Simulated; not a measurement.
# O3PbTi, r2SCAN: a self-consistent calculation at fixed positions

Program: an electronic-structure code (development build), plane waves with its own PAW datasets. The cell is strained, with displaced atoms. It was generated, and needn't be a real material.

## Input

Lengths are in Å, energies in eV and positions fractional. Keys for the starting density, mixing and convergence are left out.

```yaml
crystal:
  lattice:
    - [3.84072594, 0.01174203, 0.01288763]
    - [0.01174203, 3.85191213, 0.02332627]
    - [0.01364989, 0.02470593, 4.09933062]
  atoms:
    - { symbol: O, position: [0.51933833, 0.98780062, 0.59828945] }
    - { symbol: O, position: [0.00405985, 0.49173658, 0.61236885] }
    - { symbol: O, position: [0.48685083, 0.48998191, 0.13595684] }
    - { symbol: Pb, position: [0.01403464, 0.00834799, 0.99832815] }
    - { symbol: Ti, position: [0.51636445, 0.50112955, 0.5242284] }
kpoints:
  mp_grid: { grid: [5, 5, 5], shift: [0.0, 0.0, 0.5] }
magnetization:
  spin_polarized: false
scf:
  occupations: { method: cold, width: 0.0193 }
  lower_state_search: "off"
hamiltonian:
  pseudopotentials: { kind: paw }
  xc: r2scan
basis:
  ecutwfc: 500
```

## Result

- Free energy: -16135.3082 eV per cell, -3227.0616 eV per atom (its zero depends on the PAW datasets)
- Energy extrapolated to zero smearing: -16135.3082 eV per cell
- Valence electrons: 44
- k-points at the start of the run: 63
- Spin: not polarised

Electrons near each atom are the smooth valence density's integral over a sphere (radii in Å: O 0.95, Pb 1.40, Ti 1.40). The spheres may overlap, only waves up to 11 Å⁻¹ are summed, and the values aren't ionic charges.

| Atom | Electrons |
|---|---|
| O 1 | 5.78 |
| O 2 | 5.78 |
| O 3 | 5.89 |
| Pb 4 | 11.85 |
| Ti 5 | 12.86 |

Long-wave Fourier components of the smooth valence density, as the integral over the cell of the density times exp(-iG·r), in electrons:

| h k l | d, Å | Re | Im |
|---|---|---|---|
| 0 0 1 | 4.099 | -3.93 | 3.86 |
| 0 1 0 | 3.852 | -4.35 | -0.60 |
| 1 0 0 | 3.841 | -4.28 | 0.14 |
| 0 1 1 | 2.824 | 10.4 | 1.29 |
| 1 0 1 | 2.812 | 10.4 | 0.72 |
| 1 0 -1 | 2.793 | 11.6 | -4.46 |
| 0 1 -1 | 2.790 | 10.8 | -2.63 |
| 1 1 0 | 2.728 | 8.98 | -0.98 |
| 1 -1 0 | 2.711 | 9.13 | 0.37 |
| 1 1 1 | 2.285 | 8.30 | -6.15 |
| 1 -1 -1 | 2.265 | 8.18 | 5.82 |
| 1 -1 1 | 2.257 | 7.22 | -6.60 |
| 1 1 -1 | 2.257 | 7.20 | 6.38 |
| 0 0 2 | 2.050 | 10.2 | -10.7 |

This state isn't known to be the ground state.
